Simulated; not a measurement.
# SOH2, a composed functional: a self-consistent calculation at fixed positions

Program: an electronic-structure code (development build), plane waves with its own PAW datasets. The system is an isolated atom, molecule or cluster in a periodic box.

## Input

Lengths are in Å, energies in eV and positions fractional. Keys for the starting density, mixing and convergence are left out.

```yaml
crystal:
  lattice:
    - [12.655059, 0.0, 0.0]
    - [0.0, 13.267569, 0.0]
    - [0.0, 0.0, 13.156277]
  atoms:
    - { symbol: S, position: [0.449890152, 0.488699631, 0.56724942] }
    - { symbol: O, position: [0.496460074, 0.429120555, 0.451704808] }
    - { symbol: H, position: [0.494677525, 0.570879445, 0.552334524] }
    - { symbol: H, position: [0.550109848, 0.477647756, 0.43275058] }
kpoints:
  mp_grid: { grid: [1, 1, 1], shift: [0.0, 0.0, 0.0] }
magnetization:
  spin_polarized: false
scf:
  occupations: { method: gaussian, width: 0.043 }
  lower_state_search: "off"
hamiltonian:
  pseudopotentials: { kind: paw }
  xc: { exchange: { rpbe: 0.55, pbe: 0.45 }, correlation: lyp }
basis:
  ecutwfc: 420
```

## Result

- Free energy: -1504.3415 eV per cell, -376.0854 eV per atom (its zero depends on the PAW datasets)
- Energy extrapolated to zero smearing: -1504.3415 eV per cell
- Valence electrons: 14
- k-points at the start of the run: 1
- Spin: not polarised

Electrons near each atom are the smooth valence density's integral over a sphere (radii in Å: S 1.32, O 0.95, H 0.66). The spheres may overlap, only waves up to 11 Å⁻¹ are summed, and the values aren't ionic charges.

| Atom | Electrons |
|---|---|
| S 1 | 5.61 |
| O 2 | 5.75 |
| H 3 | 0.88 |
| H 4 | 1.05 |

Long-wave Fourier components of the smooth valence density, as its integral over the cell times exp(-iG·r), in electrons:

| h k l | d, Å | Re | Im |
|---|---|---|---|
| 0 1 0 | 13.268 | -12.9 | -2.82 |
| 0 0 1 | 13.156 | -12.7 | 0.50 |
| 1 0 0 | 12.655 | -13.2 | -1.72 |
| 0 1 1 | 9.342 | 10.8 | 2.00 |
| 0 1 -1 | 9.342 | 12.4 | 3.18 |
| 1 1 0 | 9.157 | 12.0 | 4.37 |
| 1 -1 0 | 9.157 | 12.2 | -1.09 |
| 1 0 1 | 9.120 | 12.6 | 1.19 |
| 1 0 -1 | 9.120 | 11.2 | 1.84 |
| 1 1 1 | 7.516 | -10.8 | -3.57 |
| 1 1 -1 | 7.516 | -11.0 | -4.34 |
| 1 -1 1 | 7.516 | -12.5 | 1.52 |
| 1 -1 -1 | 7.516 | -9.57 | 0.62 |
| 0 2 0 | 6.634 | 9.85 | 4.82 |

This state isn't known to be the ground state.
